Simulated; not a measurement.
# O6V2B2Si2Os2Nd, PBE: a self-consistent calculation at fixed positions

Program: an electronic-structure code (development build), plane waves with its own PAW datasets. The cell is a stack of two films. It was generated, and needn't be a real material.

## Input

Lengths are in Å, energies in eV and positions fractional. Keys for the starting density, mixing and convergence are left out.

```yaml
crystal:
  lattice:
    - [5.226655, 0.054735, -0.008669]
    - [1.882424, -3.926978, -0.007178]
    - [-0.015564, 0.009417, 9.346127]
  atoms:
    - { symbol: O, position: [0.822159, 0.168757, 0.071868] }
    - { symbol: O, position: [0.473419, 0.791781, 0.056185] }
    - { symbol: O, position: [0.07231, 0.466529, 0.047805] }
    - { symbol: O, position: [0.170565, 0.140194, 0.297317] }
    - { symbol: O, position: [0.430161, 0.54016, 0.291233] }
    - { symbol: O, position: [0.854243, 0.789759, 0.290468] }
    - { symbol: V, position: [0.48371, 0.159918, 0.158305] }
    - { symbol: V, position: [0.81312, 0.485297, 0.389314] }
    - { symbol: B, position: [0.825321, 0.439521, 0.051031] }
    - { symbol: B, position: [0.148869, 0.815379, 0.285907] }
    - { symbol: Si, position: [0.594371, 0.307907, 0.913325] }
    - { symbol: Si, position: [0.937799, 0.651843, 0.568903] }
    - { symbol: Os, position: [0.696904, 0.22539, 0.636458] }
    - { symbol: Os, position: [0.870813, 0.651565, 0.858774] }
    - { symbol: Nd, position: [0.258865, 0.930603, 0.722534] }
kpoints:
  mp_grid: { grid: [4, 5, 2], shift: [0.5, 0.5, 0.0] }
magnetization:
  spin_polarized: false
scf:
  occupations: { method: fermi_dirac, width: 0.0504 }
  lower_state_search: "off"
hamiltonian:
  pseudopotentials: { kind: paw }
  xc: pbe
basis:
  ecutwfc: 420
```

## Result

- Free energy: -40907.2159 eV per cell, -2727.1477 eV per atom (its zero depends on the PAW datasets)
- Energy extrapolated to zero smearing: -40907.1061 eV per cell
- Valence electrons: 122
- k-points at the start of the run: 20
- Spin: not polarised

Electrons near each atom are the smooth valence density's integral over a sphere (radii in Å: O 0.95, V 1.40, B 1.15, Si 1.40, Os 1.40, Nd 1.40). The spheres may overlap, only waves up to 11 Å⁻¹ are summed, and the values aren't ionic charges.

| Atom | Electrons |
|---|---|
| O 1 | 6.14 |
| O 2 | 5.61 |
| O 3 | 5.88 |
| O 4 | 5.79 |
| O 5 | 5.82 |
| O 6 | 5.82 |
| V 7 | 12.71 |
| V 8 | 13.22 |
| B 9 | 5.88 |
| B 10 | 3.95 |
| Si 11 | 4.00 |
| Si 12 | 3.97 |
| Os 13 | 14.84 |
| Os 14 | 14.99 |
| Nd 15 | 11.64 |

Long-wave Fourier components of the smooth valence density, as its integral over the cell times exp(-iG·r), in electrons:

| h k l | d, Å | Re | Im |
|---|---|---|---|
| 0 0 1 | 9.346 | 8.04 | -5.79 |
| 1 0 0 | 4.737 | 2.84 | 21.1 |
| 0 0 2 | 4.673 | -15.3 | -5.30 |
| 1 0 -1 | 4.229 | 2.47 | -9.85 |
| 1 0 1 | 4.221 | -6.47 | 2.03 |
| 1 1 0 | 3.967 | -6.00 | -5.39 |
| 0 1 0 | 3.946 | -5.88 | -5.11 |
| 1 1 -1 | 3.657 | -13.8 | -1.68 |
| 1 1 1 | 3.647 | -12.2 | 11.8 |
| 0 1 -1 | 3.638 | 7.50 | -0.83 |
| 0 1 1 | 3.633 | -5.03 | 8.99 |
| 1 0 -2 | 3.330 | 9.37 | -7.94 |
| 1 0 2 | 3.323 | -0.62 | 29.9 |
| 0 0 3 | 3.115 | 15.6 | -5.89 |

This state isn't known to be the ground state.
